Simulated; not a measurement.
# Li4Te2F6, PBE: a self-consistent calculation at fixed positions

Program: an electronic-structure code (development build), plane waves with its own PAW datasets. The cell is a known structure type with other elements put in, at an estimated volume. It was generated, and needn't be a real material.

## Input

Lengths are in Å, energies in eV and positions fractional. Keys for the starting density, mixing and convergence are left out.

```yaml
crystal:
  lattice:
    - [5.164463, 0.0, 0.0]
    - [2.582232, -4.878683, 0.0]
    - [1.342148, 0.0, -13.938784]
  atoms:
    - { symbol: Li, position: [0.9587, 0.6794, 0.0651] }
    - { symbol: Li, position: [0.3619, 0.6794, 0.9349] }
    - { symbol: Li, position: [0.0413, 0.3206, 0.9349] }
    - { symbol: Li, position: [0.6381, 0.3206, 0.0651] }
    - { symbol: Te, position: [0.2604, 0.0, 0.1604] }
    - { symbol: Te, position: [0.7396, 0.0, 0.8396] }
    - { symbol: F, position: [0.3334, 0.7004, 0.0815] }
    - { symbol: F, position: [0.9662, 0.7004, 0.9185] }
    - { symbol: F, position: [0.6666, 0.2996, 0.9185] }
    - { symbol: F, position: [0.0338, 0.2996, 0.0815] }
    - { symbol: F, position: [0.6414, 0.0, 0.136] }
    - { symbol: F, position: [0.3586, 0.0, 0.864] }
kpoints:
  mp_grid: { grid: [4, 4, 2], shift: [0.0, 0.5, 0.5] }
magnetization:
  spin_polarized: false
scf:
  occupations: { method: fermi_dirac, width: 0.1042 }
  lower_state_search: "off"
hamiltonian:
  pseudopotentials: { kind: paw }
  xc: pbe
basis:
  ecutwfc: 420
```

## Result

- Free energy: -19624.5174 eV per cell, -1635.3765 eV per atom (its zero depends on the PAW datasets)
- Energy extrapolated to zero smearing: -19624.3297 eV per cell
- Valence electrons: 86
- k-points at the start of the run: 10
- Spin: not polarised

Electrons near each atom are the smooth valence density's integral over a sphere (radii in Å: Li 1.40, Te 1.40, F 0.96). The spheres may overlap, only waves up to 11 Å⁻¹ are summed, and the values aren't ionic charges.

| Atom | Electrons |
|---|---|
| Li 1 | 3.25 |
| Li 2 | 3.25 |
| Li 3 | 3.25 |
| Li 4 | 3.25 |
| Te 5 | 14.63 |
| Te 6 | 14.63 |
| F 7 | 6.81 |
| F 8 | 6.81 |
| F 9 | 6.81 |
| F 10 | 6.81 |
| F 11 | 6.75 |
| F 12 | 6.75 |

Long-wave Fourier components of the smooth valence density, as its integral over the cell times exp(-iG·r), in electrons:

| h k l | d, Å | Re | Im |
|---|---|---|---|
| 0 0 1 | 13.939 | 60.2 | 0.00 |
| 0 0 2 | 6.969 | 6.74 | 0.00 |
| 0 1 0 | 4.879 | 26.3 | 0.00 |
| 0 0 3 | 4.646 | -31.1 | 0.00 |
| 0 1 1 | 4.605 | 11.2 | 0.00 |
| 0 1 -1 | 4.605 | 11.2 | 0.00 |
| 1 0 0 | 4.548 | -2.03 | 0.00 |
| 1 1 0 | 4.548 | -2.03 | 0.00 |
| 1 0 1 | 4.436 | -17.3 | 0.00 |
| 1 1 1 | 4.436 | -17.3 | 0.00 |
| 1 0 -1 | 4.220 | 17.8 | 0.00 |
| 1 1 -1 | 4.220 | 17.8 | 0.00 |
| 0 1 2 | 3.997 | -17.9 | 0.00 |
| 0 1 -2 | 3.997 | -17.9 | 0.00 |

This state isn't known to be the ground state.
